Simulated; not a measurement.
# Cl6F6Mn2, a composed functional: a self-consistent calculation at fixed positions

Program: an electronic-structure code (development build), plane waves with its own PAW datasets. The cell is a known structure type with other elements put in, at an estimated volume. It was generated, and needn't be a real material.

## Input

Lengths are in Å, energies in eV and positions fractional. Keys for the starting density, mixing and convergence are left out.

```yaml
crystal:
  lattice:
    - [6.77779033, 0.0, 0.0]
    - [0.04019169, 7.67668007, 0.0]
    - [-1.11980008, -0.7500118, 5.71183822]
  atoms:
    - { symbol: Cl, position: [0.656, 0.25, 0.3765] }
    - { symbol: Cl, position: [0.344, 0.75, 0.6235] }
    - { symbol: F, position: [0.113, 0.12, 0.607] }
    - { symbol: F, position: [0.887, 0.88, 0.393] }
    - { symbol: F, position: [0.372, 0.325, 0.806] }
    - { symbol: F, position: [0.628, 0.675, 0.194] }
    - { symbol: Mn, position: [0.934, 0.1339, 0.2818] }
    - { symbol: Mn, position: [0.066, 0.8661, 0.7182] }
    - { symbol: Cl, position: [0.0867, 0.3803, 0.2371] }
    - { symbol: Cl, position: [0.9133, 0.6197, 0.7629] }
    - { symbol: Cl, position: [0.7695, 0.0354, 0.8926] }
    - { symbol: Cl, position: [0.2305, 0.9646, 0.1074] }
    - { symbol: F, position: [0.249, 0.228, 0.71] }
    - { symbol: F, position: [0.751, 0.772, 0.29] }
kpoints:
  mp_grid: { grid: [3, 3, 3], shift: [0.0, 0.5, 0.5] }
magnetization:
  spin_polarized: false
scf:
  occupations: { method: methfessel_paxton, width: 0.2105 }
  lower_state_search: "off"
hamiltonian:
  pseudopotentials: { kind: paw }
  xc: { exchange: r2scan, correlation: pbe }
basis:
  ecutwfc: 500
```

## Result

- Free energy: -19134.5334 eV per cell, -1366.7524 eV per atom (its zero depends on the PAW datasets)
- Energy extrapolated to zero smearing: -19134.5173 eV per cell
- Valence electrons: 114
- k-points at the start of the run: 14
- Spin: not polarised

Electrons near each atom are the smooth valence density's integral over a sphere (radii in Å: Cl 1.28, F 0.96, Mn 1.40). The spheres may overlap, only waves up to 11 Å⁻¹ are summed, and the values aren't ionic charges.

| Atom | Electrons |
|---|---|
| Cl 1 | 6.16 |
| Cl 2 | 6.16 |
| F 3 | 7.20 |
| F 4 | 7.20 |
| F 5 | 7.54 |
| F 6 | 7.54 |
| Mn 7 | 14.37 |
| Mn 8 | 14.37 |
| Cl 9 | 6.16 |
| Cl 10 | 6.16 |
| Cl 11 | 6.17 |
| Cl 12 | 6.17 |
| F 13 | 8.19 |
| F 14 | 8.19 |

Long-wave Fourier components of the smooth valence density, as its integral over the cell times exp(-iG·r), in electrons:

| h k l | d, Å | Re | Im |
|---|---|---|---|
| 0 1 0 | 7.611 | 26.9 | 0.00 |
| 1 0 0 | 6.652 | 30.7 | 0.00 |
| 0 0 1 | 5.712 | -12.2 | 0.00 |
| 1 -1 0 | 5.059 | 31.7 | 0.00 |
| 1 1 0 | 4.960 | 10.1 | 0.00 |
| 0 1 -1 | 4.884 | -1.20 | 0.00 |
| 1 0 -1 | 4.814 | -38.5 | 0.00 |
| 0 1 1 | 4.307 | -8.67 | 0.00 |
| 1 1 -1 | 4.256 | 7.63 | 0.00 |
| 1 0 1 | 3.973 | 19.2 | 0.00 |
| 1 -1 -1 | 3.904 | -30.5 | 0.00 |
| 0 2 0 | 3.806 | -20.2 | 0.00 |
| 1 -1 1 | 3.680 | 20.1 | 0.00 |
| 1 1 1 | 3.383 | -20.5 | 0.00 |

This state isn't known to be the ground state.
